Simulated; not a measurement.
# B2Lu, r2SCAN: a self-consistent calculation at fixed positions

Program: an electronic-structure code (development build), plane waves with its own PAW datasets. The cell is disordered. It was generated, and needn't be a real material.

## Input

Lengths are in Å, energies in eV and positions fractional. Keys for the starting density, mixing and convergence are left out.

```yaml
crystal:
  lattice:
    - [3.139364, 0.045468, 0.373899]
    - [0.354998, 3.250598, -0.407119]
    - [-0.606802, -0.11337, 3.409361]
  atoms:
    - { symbol: B, position: [0.127416, 0.281907, 0.319485] }
    - { symbol: B, position: [0.388651, 0.804046, 0.378698] }
    - { symbol: Lu, position: [0.638562, 0.360752, 0.819779] }
kpoints:
  mp_grid: { grid: [6, 6, 5], shift: [0.5, 0.5, 0.0] }
magnetization:
  spin_polarized: false
scf:
  occupations: { method: fermi_dirac }
  lower_state_search: "off"
hamiltonian:
  pseudopotentials: { kind: paw }
  xc: r2scan
basis:
  ecutwfc: 500
```

## Result

- Free energy: -15055.1996 eV per cell, -5018.3999 eV per atom (its zero depends on the PAW datasets)
- Energy extrapolated to zero smearing: -15055.1718 eV per cell
- Valence electrons: 31
- k-points at the start of the run: 90
- Spin: not polarised

Electrons near each atom are the smooth valence density's integral over a sphere (radii in Å: B 1.15, Lu 1.40). The spheres may overlap, only waves up to 11 Å⁻¹ are summed, and the values aren't ionic charges.

| Atom | Electrons |
|---|---|
| B 1 | 3.11 |
| B 2 | 2.97 |
| Lu 3 | 23.52 |

Long-wave Fourier components of the smooth valence density, as the integral over the cell of the density times exp(-iG·r), in electrons:

| h k l | d, Å | Re | Im |
|---|---|---|---|
| 0 0 1 | 3.410 | 5.86 | 14.1 |
| 0 1 0 | 3.230 | -11.4 | -14.0 |
| 1 0 0 | 3.141 | -11.5 | 11.5 |
| 0 1 -1 | 2.570 | -15.0 | 3.71 |
| 1 1 0 | 2.371 | 14.2 | -1.30 |
| 1 0 -1 | 2.358 | 7.25 | 14.0 |
| 1 0 1 | 2.265 | -14.1 | -3.22 |
| 0 1 1 | 2.170 | 5.42 | -12.5 |
| 1 -1 0 | 2.149 | -2.51 | -12.4 |
| 1 1 -1 | 2.104 | 6.42 | -11.7 |
| 1 -1 1 | 1.891 | 10.1 | -7.07 |
| 1 1 1 | 1.820 | 4.58 | 10.7 |
| 1 -1 -1 | 1.753 | -10.7 | -3.01 |
| 0 0 2 | 1.705 | -6.66 | 8.22 |

This state isn't known to be the ground state.
